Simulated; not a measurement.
# O6Bi2TeMg, PBE: a self-consistent calculation at fixed positions

Program: an electronic-structure code (development build), plane waves with its own PAW datasets. The cell is a known structure type with other elements put in, then strained and with its atoms displaced. It was generated, and needn't be a real material.

## Input

Lengths are in Å, energies in eV and positions fractional. Keys for the starting density, mixing and convergence are left out.

```yaml
crystal:
  lattice:
    - [0.07119, 4.002633, 4.00478]
    - [4.048261, 0.02611, 4.049859]
    - [3.918556, 3.918007, 0.155816]
  atoms:
    - { symbol: O, position: [0.680158, 0.327323, 0.274482] }
    - { symbol: O, position: [0.264381, 0.725279, 0.276963] }
    - { symbol: O, position: [0.26751, 0.764173, 0.696578] }
    - { symbol: O, position: [0.75643, 0.249966, 0.698946] }
    - { symbol: O, position: [0.163347, 0.317475, 0.766476] }
    - { symbol: O, position: [0.721856, 0.739561, 0.267786] }
    - { symbol: Bi, position: [0.207757, 0.218396, 0.281764] }
    - { symbol: Bi, position: [0.761623, 0.763924, 0.697762] }
    - { symbol: Te, position: [0.491819, 0.511234, 0.519435] }
    - { symbol: Mg, position: [0.05994, 0.994321, 0.994152] }
kpoints:
  mp_grid: { grid: [4, 4, 4], shift: [0.5, 0.5, 0.5] }
magnetization:
  spin_polarized: false
scf:
  occupations: { method: fermi_dirac }
  lower_state_search: "off"
hamiltonian:
  pseudopotentials: { kind: paw }
  xc: pbe
basis:
  ecutwfc: 420
```

## Result

- Free energy: -37092.5657 eV per cell, -3709.2566 eV per atom (its zero depends on the PAW datasets)
- Energy extrapolated to zero smearing: -37092.5275 eV per cell
- Valence electrons: 92
- k-points at the start of the run: 32
- Spin: not polarised

Electrons near each atom are the smooth valence density's integral over a sphere (radii in Å: O 0.95, Bi 1.40, Te 1.40, Mg 1.40). The spheres may overlap, only waves up to 11 Å⁻¹ are summed, and the values aren't ionic charges.

| Atom | Electrons |
|---|---|
| O 1 | 5.91 |
| O 2 | 5.83 |
| O 3 | 5.93 |
| O 4 | 5.83 |
| O 5 | 5.73 |
| O 6 | 5.81 |
| Bi 7 | 12.65 |
| Bi 8 | 12.63 |
| Te 9 | 16.93 |
| Mg 10 | 9.84 |

Long-wave Fourier components of the smooth valence density, as its integral over the cell times exp(-iG·r), in electrons:

| h k l | d, Å | Re | Im |
|---|---|---|---|
| 1 1 1 | 4.655 | -9.59 | -1.26 |
| 0 1 0 | 4.614 | -6.10 | 2.29 |
| 1 0 0 | 4.545 | -2.01 | -3.06 |
| 0 0 1 | 4.416 | -14.2 | 0.89 |
| 1 0 1 | 3.946 | 8.73 | -1.59 |
| 1 1 0 | 3.944 | 10.1 | -8.69 |
| 0 1 1 | 3.944 | 9.61 | -3.33 |
| 1 2 1 | 2.863 | 21.8 | 5.02 |
| 2 1 1 | 2.830 | 19.9 | -3.49 |
| 1 -1 0 | 2.812 | 20.8 | 0.75 |
| 1 1 2 | 2.767 | 21.3 | -2.14 |
| 0 1 -1 | 2.751 | 20.0 | -2.29 |
| 1 0 -1 | 2.720 | 20.7 | -6.36 |
| 2 2 1 | 2.428 | 0.67 | -0.98 |

This state isn't known to be the ground state.
